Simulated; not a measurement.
# Ge2NdFe2, r2SCAN: a self-consistent calculation at fixed positions

Program: an electronic-structure code (development build), plane waves with its own PAW datasets. The cell is a known structure type with other elements put in, at an estimated volume. It was generated, and needn't be a real material.

## Input

Lengths are in Å, energies in eV and positions fractional. Keys for the starting density, mixing and convergence are left out.

```yaml
crystal:
  lattice:
    - [0.0, 4.07145656, 0.0]
    - [4.07145656, 0.0, 0.0]
    - [2.03572828, 2.03572828, -5.3965632]
  atoms:
    - { symbol: Ge, position: [0.375, 0.375, 0.25], spin: 0.0 }
    - { symbol: Ge, position: [0.625, 0.625, 0.75], spin: 0.0 }
    - { symbol: Nd, position: [0.0, 0.0, 0.0], spin: 3.0 }
    - { symbol: Fe, position: [0.75, 0.25, 0.5], spin: -4.0 }
    - { symbol: Fe, position: [0.25, 0.75, 0.5], spin: 4.0 }
kpoints:
  mp_grid: { grid: [5, 5, 4], shift: [0.0, 0.0, 0.5] }
magnetization:
  spin_polarized: true
scf:
  occupations: { method: cold, width: 0.1219 }
hamiltonian:
  pseudopotentials: { kind: paw }
  xc: r2scan
basis:
  ecutwfc: 500
```

## Result

- Free energy: -24924.9932 eV per cell, -4984.9986 eV per atom (its zero depends on the PAW datasets)
- Energy extrapolated to zero smearing: -24924.9944 eV per cell
- Valence electrons: 74
- k-points at the start of the run: 50 (the crystal's symmetry wasn't imposed)
- Spin: collinear
- Total spin moment of the cell: about -2.1 μB

Electrons near each atom are the smooth valence density's integral over a sphere (radii in Å: Ge 1.40, Nd 1.40, Fe 1.40). The spheres may overlap, only waves up to 11 Å⁻¹ are summed, and the values aren't ionic charges. The spin moments are the program's own, from other spheres that don't overlap.

| Atom | Electrons | Spin moment, μB |
|---|---|---|
| Ge 1 | 13.28 | 0.04 |
| Ge 2 | 13.28 | 0.04 |
| Nd 3 | 11.54 | 3.18 |
| Fe 4 | 15.60 | -2.81 |
| Fe 5 | 15.60 | -2.81 |

Long-wave Fourier components of the smooth valence density, as its integral over the cell times exp(-iG·r), in electrons:

| h k l | d, Å | Re | Im |
|---|---|---|---|
| 0 0 1 | 5.397 | -17.8 | 0.00 |
| 0 1 0 | 3.809 | -7.07 | 0.00 |
| 0 1 1 | 3.809 | -7.07 | 0.00 |
| 1 0 0 | 3.809 | -7.07 | 0.00 |
| 1 0 1 | 3.809 | -7.07 | 0.00 |
| 1 1 1 | 2.879 | 2.81 | 0.00 |
| 1 -1 0 | 2.879 | 2.81 | 0.00 |
| 0 0 2 | 2.698 | 8.63 | 0.00 |
| 0 1 2 | 2.696 | 18.5 | 0.00 |
| 0 1 -1 | 2.696 | 18.5 | 0.00 |
| 1 0 2 | 2.696 | 18.5 | 0.00 |
| 1 0 -1 | 2.696 | 18.5 | 0.00 |
| 1 1 0 | 2.540 | 25.6 | 0.00 |
| 1 1 2 | 2.540 | 25.6 | 0.00 |

This state isn't known to be the ground state. An open f shell has many self-consistent states, and a run often ends in a higher one.
